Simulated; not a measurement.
# Sr4H8, a composed functional: a self-consistent calculation at fixed positions

Program: an electronic-structure code (development build), plane waves with its own PAW datasets. The cell is a crystal's, with a point defect. It was generated, and needn't be a real material. It carries a charge of -1 e.

## Input

Lengths are in Å, energies in eV and positions fractional. Keys for the starting density, mixing and convergence are left out.

```yaml
crystal:
  lattice:
    - [6.267741, 0.107957, 0.247542]
    - [0.06546, 3.845262, 0.046364]
    - [0.284201, 0.087787, 7.082543]
  atoms:
    - { symbol: Sr, position: [0.260507, 0.20407, 0.905034] }
    - { symbol: H, position: [0.259233, 0.753031, 0.375987] }
    - { symbol: Sr, position: [0.75664, 0.222588, 0.572478] }
    - { symbol: Sr, position: [0.696191, 0.726791, 0.148608] }
    - { symbol: H, position: [0.629499, 0.217063, 0.936875] }
    - { symbol: H, position: [0.863224, 0.751581, 0.391318] }
    - { symbol: H, position: [0.191515, 0.213287, 0.580093] }
    - { symbol: H, position: [0.380191, 0.757364, 0.054207] }
    - { symbol: H, position: [0.005543, 0.255594, 0.149716] }
    - { symbol: Sr, position: [0.451641, 0.712486, 0.663612] }
    - { symbol: H, position: [0.533689, 0.224095, 0.332286] }
    - { symbol: H, position: [0.955375, 0.80978, 0.835628] }
kpoints:
  mp_grid: { grid: [3, 5, 3], shift: [0.0, 0.5, 0.0] }
magnetization:
  spin_polarized: false
scf:
  occupations: { method: fermi_dirac, width: 0.0432 }
  lower_state_search: "off"
hamiltonian:
  pseudopotentials: { kind: paw }
  xc: { exchange: r2scan, correlation: pbe }
total_charge: -1
basis:
  ecutwfc: 500
```

## Result

- Free energy: -14338.1036 eV per cell, -1194.8420 eV per atom (its zero depends on the PAW datasets)
- Energy extrapolated to zero smearing: -14338.0971 eV per cell
- Valence electrons: 49
- k-points at the start of the run: 23
- Spin: not polarised

Electrons near each atom are the smooth valence density's integral over a sphere (radii in Å: Sr 1.40, H 0.66). The spheres may overlap, only waves up to 11 Å⁻¹ are summed, and the values aren't ionic charges.

| Atom | Electrons |
|---|---|
| Sr 1 | 8.30 |
| H 2 | 0.59 |
| Sr 3 | 8.26 |
| Sr 4 | 8.17 |
| H 5 | 0.66 |
| H 6 | 0.68 |
| H 7 | 0.62 |
| H 8 | 0.70 |
| H 9 | 0.64 |
| Sr 10 | 8.39 |
| H 11 | 0.66 |
| H 12 | 0.61 |

Long-wave Fourier components of the smooth valence density, as the integral over the cell of the density times exp(-iG·r), in electrons:

| h k l | d, Å | Re | Im |
|---|---|---|---|
| 0 0 1 | 7.064 | 0.08 | 7.02 |
| 1 0 0 | 6.250 | -9.94 | 4.31 |
| 1 0 1 | 4.876 | 8.62 | -9.47 |
| 1 0 -1 | 4.508 | -6.40 | -2.41 |
| 0 1 0 | 3.843 | 1.38 | 0.03 |
| 0 0 2 | 3.532 | 2.02 | -7.57 |
| 0 1 1 | 3.408 | 5.88 | 1.93 |
| 0 1 -1 | 3.344 | -4.41 | -0.41 |
| 1 1 0 | 3.323 | -1.32 | -6.33 |
| 1 -1 0 | 3.227 | 3.95 | 4.35 |
| 1 0 2 | 3.185 | 12.0 | 4.69 |
| 2 0 0 | 3.125 | -8.74 | 1.19 |
| 1 1 1 | 3.080 | -9.12 | 3.25 |
| 1 0 -2 | 2.976 | -7.58 | -4.15 |

This state isn't known to be the ground state.
